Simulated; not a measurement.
# Cs2PdC2, PBE with spin-orbit coupling: a self-consistent calculation at fixed positions

Program: an electronic-structure code (development build), plane waves with its own PAW datasets. The cell is strained, with displaced atoms. It was generated, and needn't be a real material.

## Input

Lengths are in Å, energies in eV and positions fractional. Keys for the starting density, mixing and convergence are left out.

```yaml
crystal:
  lattice:
    - [2.863383, 4.968261, -0.033339]
    - [-2.883303, 4.979762, -0.059896]
    - [0.025018, -0.050709, 5.420743]
  atoms:
    - { symbol: Cs, position: [0.336956, 0.332139, 0.276726] }
    - { symbol: Cs, position: [0.667195, 0.661583, 0.721631] }
    - { symbol: Pd, position: [0.999519, 0.011377, 0.00154], spin: 1, spin_axis: [0.00461, -0.00935, 0.99995] }
    - { symbol: C, position: [0.001528, 0.003458, 0.384884] }
    - { symbol: C, position: [0.99823, 0.003038, 0.61694] }
kpoints:
  mp_grid: { grid: [4, 4, 4], shift: [0.0, 0.5, 0.0] }
magnetization:
  noncollinear: true
  spin_orbit: true
scf:
  occupations: { method: fermi_dirac, width: 0.1075 }
hamiltonian:
  pseudopotentials: { kind: paw_fr }
  xc: pbe
basis:
  ecutwfc: 420
```

## Result

- Free energy: -18826.6546 eV per cell, -3765.3309 eV per atom (its zero depends on the PAW datasets)
- Energy extrapolated to zero smearing: -18826.6545 eV per cell
- Valence electrons: 44
- k-points at the start of the run: 64
- Spin: spinor wavefunctions, with every site's spin moment under 0.01 μB

Electrons near each atom are the smooth valence density's integral over a sphere (radii in Å: Cs 1.40, Pd 1.40, C 1.06). The spheres may overlap, only waves up to 11 Å⁻¹ are summed, and the values aren't ionic charges.

| Atom | Electrons |
|---|---|
| Cs 1 | 6.69 |
| Cs 2 | 6.69 |
| Pd 3 | 17.40 |
| C 4 | 4.23 |
| C 5 | 4.23 |

Long-wave Fourier components of the smooth valence density, as its integral over the cell times exp(-iG·r), in electrons:

| h k l | d, Å | Re | Im |
|---|---|---|---|
| 0 0 1 | 5.420 | 8.42 | -0.13 |
| 0 1 0 | 4.984 | 16.3 | -1.35 |
| 1 1 0 | 4.973 | 16.6 | -1.22 |
| 1 0 0 | 4.967 | 16.3 | 0.13 |
| 0 1 -1 | 3.701 | 17.2 | -0.66 |
| 1 1 -1 | 3.699 | 2.53 | -0.74 |
| 1 0 -1 | 3.665 | 17.1 | 0.00 |
| 1 0 1 | 3.659 | 2.69 | -0.02 |
| 0 1 1 | 3.637 | 2.72 | -1.12 |
| 1 1 1 | 3.631 | 16.9 | -0.85 |
| 1 2 0 | 2.877 | 20.9 | -1.60 |
| 1 -1 0 | 2.873 | 21.0 | 0.75 |
| 2 1 0 | 2.867 | 20.9 | -0.85 |
| 0 0 2 | 2.710 | 6.79 | -0.26 |

This state isn't known to be the ground state.
